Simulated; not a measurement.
# Tb2Sb2, PBE: a self-consistent calculation at fixed positions

Program: an electronic-structure code (development build), plane waves with its own PAW datasets. The cell matches entry 9008738 of the Crystallography Open Database, at 0.965 times its volume per atom.

## Input

Lengths are in Å, energies in eV and positions fractional. Keys for the starting density, mixing and convergence are left out.

```yaml
crystal:
  lattice:
    - [3.05397585, 3.05397585, 6.1079517]
    - [-3.05397585, 3.05397585, 0.0]
    - [3.05397585, 3.05397585, 0.0]
  atoms:
    - { symbol: Tb, position: [0.0, 0.0, 0.0] }
    - { symbol: Tb, position: [0.5, 0.5, 0.0] }
    - { symbol: Sb, position: [0.0, 0.5, 0.5] }
    - { symbol: Sb, position: [0.5, 0.0, 0.5] }
kpoints:
  mp_grid: { grid: [3, 4, 5], shift: [0.0, 0.0, 0.0] }
magnetization:
  spin_polarized: true
scf:
  occupations: { method: gaussian, width: 0.0531 }
hamiltonian:
  pseudopotentials: { kind: paw }
  xc: pbe
basis:
  ecutwfc: 420
```

## Result

- Free energy: -32860.8170 eV per cell, -8215.2042 eV per atom (its zero depends on the PAW datasets)
- Energy extrapolated to zero smearing: -32860.8160 eV per cell
- Valence electrons: 68
- k-points at the start of the run: 24
- Spin: collinear
- Total spin moment of the cell: about 11.9 μB

Electrons near each atom are the smooth valence density's integral over a sphere (radii in Å: Tb 1.40, Sb 1.40). The spheres may overlap, only waves up to 11 Å⁻¹ are summed, and the values aren't ionic charges. The spin moments are the program's own, from other spheres that don't overlap.

| Atom | Electrons | Spin moment, μB |
|---|---|---|
| Tb 1 | 16.74 | 5.89 |
| Tb 2 | 16.74 | 5.89 |
| Sb 3 | 13.34 | -0.02 |
| Sb 4 | 13.34 | -0.02 |

Long-wave Fourier components of the smooth valence density, as its integral over the cell times exp(-iG·r), in electrons:

| h k l | d, Å | Re | Im |
|---|---|---|---|
| 2 0 1 | 3.526 | 5.51 | 0.00 |
| 0 0 1 | 3.526 | 5.51 | 0.00 |
| 1 1 0 | 3.526 | 5.51 | 0.00 |
| 1 -1 0 | 3.526 | 5.51 | 0.00 |
| 1 -1 1 | 3.054 | 41.4 | 0.00 |
| 1 1 1 | 3.054 | 41.4 | 0.00 |
| 2 0 0 | 3.054 | 41.4 | 0.00 |
| 1 1 -1 | 2.159 | 29.6 | 0.00 |
| 2 0 2 | 2.159 | 29.6 | 0.00 |
| 3 1 1 | 2.159 | 29.6 | 0.00 |
| 3 -1 1 | 2.159 | 29.6 | 0.00 |
| 0 2 0 | 2.159 | 29.6 | 0.00 |
| 1 -1 -1 | 2.159 | 29.6 | 0.00 |
| 1 -1 2 | 1.842 | 3.18 | 0.00 |

This state isn't known to be the ground state. An open f shell has many self-consistent states, and a run often ends in a higher one.
